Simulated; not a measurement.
# Se3Pb3CeSi2Cr2C, r2SCAN: a self-consistent calculation at fixed positions

Program: an electronic-structure code (development build), plane waves with its own PAW datasets. The cell is a stack of two films. It was generated, and needn't be a real material.

## Input

Lengths are in Å, energies in eV and positions fractional. Keys for the starting density, mixing and convergence are left out.

```yaml
crystal:
  lattice:
    - [4.651057, -0.076088, -0.083302]
    - [0.066069, -4.192485, 0.022401]
    - [-0.235534, -0.072941, 13.023776]
  atoms:
    - { symbol: Se, position: [0.283556, 0.011725, 0.12264] }
    - { symbol: Se, position: [0.797104, 0.54144, 0.306256] }
    - { symbol: Se, position: [0.333424, 0.020412, 0.54461] }
    - { symbol: Pb, position: [0.818944, 0.503059, 0.107532] }
    - { symbol: Pb, position: [0.318242, 0.969473, 0.330005] }
    - { symbol: Pb, position: [0.787813, 0.486998, 0.538737] }
    - { symbol: Ce, position: [0.037882, 0.208471, 0.736156] }
    - { symbol: Si, position: [0.279899, 0.719103, 0.888972] }
    - { symbol: Si, position: [0.827498, 0.732392, 0.90869] }
    - { symbol: Cr, position: [0.554873, 0.715082, 0.738292] }
    - { symbol: Cr, position: [0.555559, 0.295098, 0.916136] }
    - { symbol: C, position: [0.513929, 0.290248, 0.749016] }
kpoints:
  mp_grid: { grid: [4, 4, 2], shift: [0.0, 0.0, 0.5] }
magnetization:
  spin_polarized: false
scf:
  occupations: { method: fermi_dirac }
  lower_state_search: standard
hamiltonian:
  pseudopotentials: { kind: paw }
  xc: r2scan
basis:
  ecutwfc: 500
```

## Result

- Free energy: -67079.8147 eV per cell, -5589.9846 eV per atom (its zero depends on the PAW datasets)
- Energy extrapolated to zero smearing: -67079.6508 eV per cell
- Valence electrons: 142
- k-points at the start of the run: 16
- Spin: not polarised

Electrons near each atom are the smooth valence density's integral over a sphere (radii in Å: Se 1.40, Pb 1.40, Ce 1.40, Si 1.40, Cr 1.40, C 1.06). The spheres may overlap, only waves up to 11 Å⁻¹ are summed, and the values aren't ionic charges.

| Atom | Electrons |
|---|---|
| Se 1 | 15.02 |
| Se 2 | 15.07 |
| Se 3 | 15.06 |
| Pb 4 | 12.02 |
| Pb 5 | 11.95 |
| Pb 6 | 12.00 |
| Ce 7 | 9.54 |
| Si 8 | 3.90 |
| Si 9 | 3.84 |
| Cr 10 | 13.86 |
| Cr 11 | 13.66 |
| C 12 | 3.92 |

Long-wave Fourier components of the smooth valence density, as its integral over the cell times exp(-iG·r), in electrons:

| h k l | d, Å | Re | Im |
|---|---|---|---|
| 0 0 1 | 13.017 | -2.38 | 1.97 |
| 0 0 2 | 6.508 | -9.06 | -6.65 |
| 1 0 0 | 4.647 | -20.0 | 4.29 |
| 1 0 -1 | 4.428 | 0.21 | 16.3 |
| 0 0 3 | 4.339 | -5.28 | -1.04 |
| 1 0 1 | 4.327 | -5.13 | -11.2 |
| 0 1 0 | 4.191 | -1.99 | -3.51 |
| 0 1 1 | 4.003 | 1.81 | -8.16 |
| 0 1 -1 | 3.975 | -11.0 | -4.61 |
| 1 0 -2 | 3.849 | 7.75 | 3.10 |
| 1 0 2 | 3.719 | -10.1 | -12.1 |
| 0 1 2 | 3.542 | 5.84 | -20.0 |
| 0 1 -2 | 3.505 | 4.20 | -1.78 |
| 0 0 4 | 3.254 | -1.21 | -25.1 |

This state isn't known to be the ground state.
